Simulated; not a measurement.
# Be17O18, r2SCAN: a self-consistent calculation at fixed positions

Program: an electronic-structure code (development build), plane waves with its own PAW datasets. The cell is a crystal's, with a point defect. It was generated, and needn't be a real material.

## Input

Lengths are in Å, energies in eV and positions fractional. Keys for the starting density, mixing and convergence are left out.

```yaml
crystal:
  lattice:
    - [8.11389517, 0.0, 0.0]
    - [-4.05694758, 7.02683934, 0.0]
    - [0.0, 0.0, 4.36798023]
  atoms:
    - { symbol: Be, position: [0.111111111, 0.222222222, 0.0] }
    - { symbol: Be, position: [0.111111111, 0.555555556, 0.0] }
    - { symbol: Be, position: [0.444444444, 0.888888889, 0.0] }
    - { symbol: Be, position: [0.444444444, 0.222222222, 0.0] }
    - { symbol: Be, position: [0.444444444, 0.555555556, 0.0] }
    - { symbol: Be, position: [0.777777778, 0.888888889, 0.0] }
    - { symbol: Be, position: [0.777777778, 0.222222222, 0.0] }
    - { symbol: Be, position: [0.777777778, 0.555555556, 0.0] }
    - { symbol: Be, position: [0.222222222, 0.777777778, 0.5] }
    - { symbol: Be, position: [0.222222222, 0.111111111, 0.5] }
    - { symbol: Be, position: [0.222222222, 0.444444444, 0.5] }
    - { symbol: Be, position: [0.555555556, 0.777777778, 0.5] }
    - { symbol: Be, position: [0.555555556, 0.111111111, 0.5] }
    - { symbol: Be, position: [0.555555556, 0.444444444, 0.5] }
    - { symbol: Be, position: [0.888888889, 0.777777778, 0.5] }
    - { symbol: Be, position: [0.888888889, 0.111111111, 0.5] }
    - { symbol: Be, position: [0.888888889, 0.444444444, 0.5] }
    - { symbol: O, position: [0.111111111, 0.888888889, 0.379], spin: 0.25 }
    - { symbol: O, position: [0.111111111, 0.222222222, 0.379] }
    - { symbol: O, position: [0.111111111, 0.555555556, 0.379] }
    - { symbol: O, position: [0.444444444, 0.888888889, 0.379] }
    - { symbol: O, position: [0.444444444, 0.222222222, 0.379] }
    - { symbol: O, position: [0.444444444, 0.555555556, 0.379] }
    - { symbol: O, position: [0.777777778, 0.888888889, 0.379] }
    - { symbol: O, position: [0.777777778, 0.222222222, 0.379] }
    - { symbol: O, position: [0.777777778, 0.555555556, 0.379] }
    - { symbol: O, position: [0.222222222, 0.777777778, 0.879], spin: 0.25 }
    - { symbol: O, position: [0.222222222, 0.111111111, 0.879], spin: 0.25 }
    - { symbol: O, position: [0.222222222, 0.444444444, 0.879] }
    - { symbol: O, position: [0.555555556, 0.777777778, 0.879] }
    - { symbol: O, position: [0.555555556, 0.111111111, 0.879] }
    - { symbol: O, position: [0.555555556, 0.444444444, 0.879] }
    - { symbol: O, position: [0.888888889, 0.777777778, 0.879], spin: 0.25 }
    - { symbol: O, position: [0.888888889, 0.111111111, 0.879] }
    - { symbol: O, position: [0.888888889, 0.444444444, 0.879] }
kpoints:
  mp_grid: { grid: [3, 3, 4], shift: [0.0, 0.0, 0.5] }
magnetization:
  spin_polarized: true
scf:
  occupations: { method: fermi_dirac, width: 0.0757 }
hamiltonian:
  pseudopotentials: { kind: paw }
  xc: r2scan
basis:
  ecutwfc: 500
total_charge: -1
```

## Result

- Free energy: -11865.5651 eV per cell, -339.0161 eV per atom (its zero depends on the PAW datasets)
- Energy extrapolated to zero smearing: -11865.5231 eV per cell
- Valence electrons: 143
- k-points at the start of the run: 8
- Spin: collinear
- Total spin moment of the cell: about 1.0 μB

Electrons near each atom are the smooth valence density's integral over a sphere (radii in Å: Be 1.31, O 0.95). The spheres may overlap, only waves up to 11 Å⁻¹ are summed, and the values aren't ionic charges. The spin moments are the program's own, from other spheres that don't overlap.

| Atom | Electrons | Spin moment, μB |
|---|---|---|
| Be 1 | 4.41 | 0.00 |
| Be 2 | 4.41 | 0.00 |
| Be 3 | 4.41 | 0.00 |
| Be 4 | 4.41 | 0.00 |
| Be 5 | 4.41 | 0.00 |
| Be 6 | 4.41 | 0.00 |
| Be 7 | 4.43 | 0.00 |
| Be 8 | 4.41 | 0.00 |
| Be 9 | 4.38 | 0.00 |
| Be 10 | 4.38 | 0.00 |
| Be 11 | 4.42 | 0.00 |
| Be 12 | 4.42 | 0.00 |
| Be 13 | 4.41 | 0.00 |
| Be 14 | 4.42 | 0.00 |
| Be 15 | 4.38 | 0.00 |
| Be 16 | 4.41 | 0.00 |
| Be 17 | 4.41 | 0.00 |
| O 18 | 5.75 | 0.38 |
| O 19 | 5.98 | 0.00 |
| O 20 | 5.98 | 0.00 |
| O 21 | 5.98 | 0.00 |
| O 22 | 5.98 | 0.00 |
| O 23 | 5.98 | 0.00 |
| O 24 | 5.98 | 0.00 |
| O 25 | 5.98 | 0.00 |
| O 26 | 5.98 | 0.00 |
| O 27 | 5.85 | 0.13 |
| O 28 | 5.85 | 0.13 |
| O 29 | 5.98 | 0.01 |
| O 30 | 5.98 | 0.01 |
| O 31 | 5.98 | 0.00 |
| O 32 | 5.98 | 0.01 |
| O 33 | 5.85 | 0.13 |
| O 34 | 5.98 | 0.00 |
| O 35 | 5.98 | 0.00 |

Long-wave Fourier components of the smooth valence density, as its integral over the cell times exp(-iG·r), in electrons:

| h k l | d, Å | Re | Im |
|---|---|---|---|
| 0 1 0 | 7.027 | -1.06 | -0.87 |
| 1 0 0 | 7.027 | -1.06 | 0.87 |
| 1 -1 0 | 7.027 | -0.22 | 1.35 |
| 0 0 1 | 4.368 | -0.79 | 0.18 |
| 1 1 0 | 4.057 | -0.95 | 0.00 |
| 1 -2 0 | 4.057 | 0.47 | 0.82 |
| 2 -1 0 | 4.057 | 0.47 | 0.82 |
| 0 1 1 | 3.710 | -0.59 | -0.37 |
| 0 1 -1 | 3.710 | -0.45 | -0.47 |
| 1 0 1 | 3.710 | -0.45 | 0.47 |
| 1 0 -1 | 3.710 | -0.59 | 0.37 |
| 1 -1 1 | 3.710 | -0.03 | 0.69 |
| 1 -1 -1 | 3.710 | -0.18 | 0.63 |
| 0 2 0 | 3.513 | -0.24 | -0.74 |

This state isn't known to be the ground state.
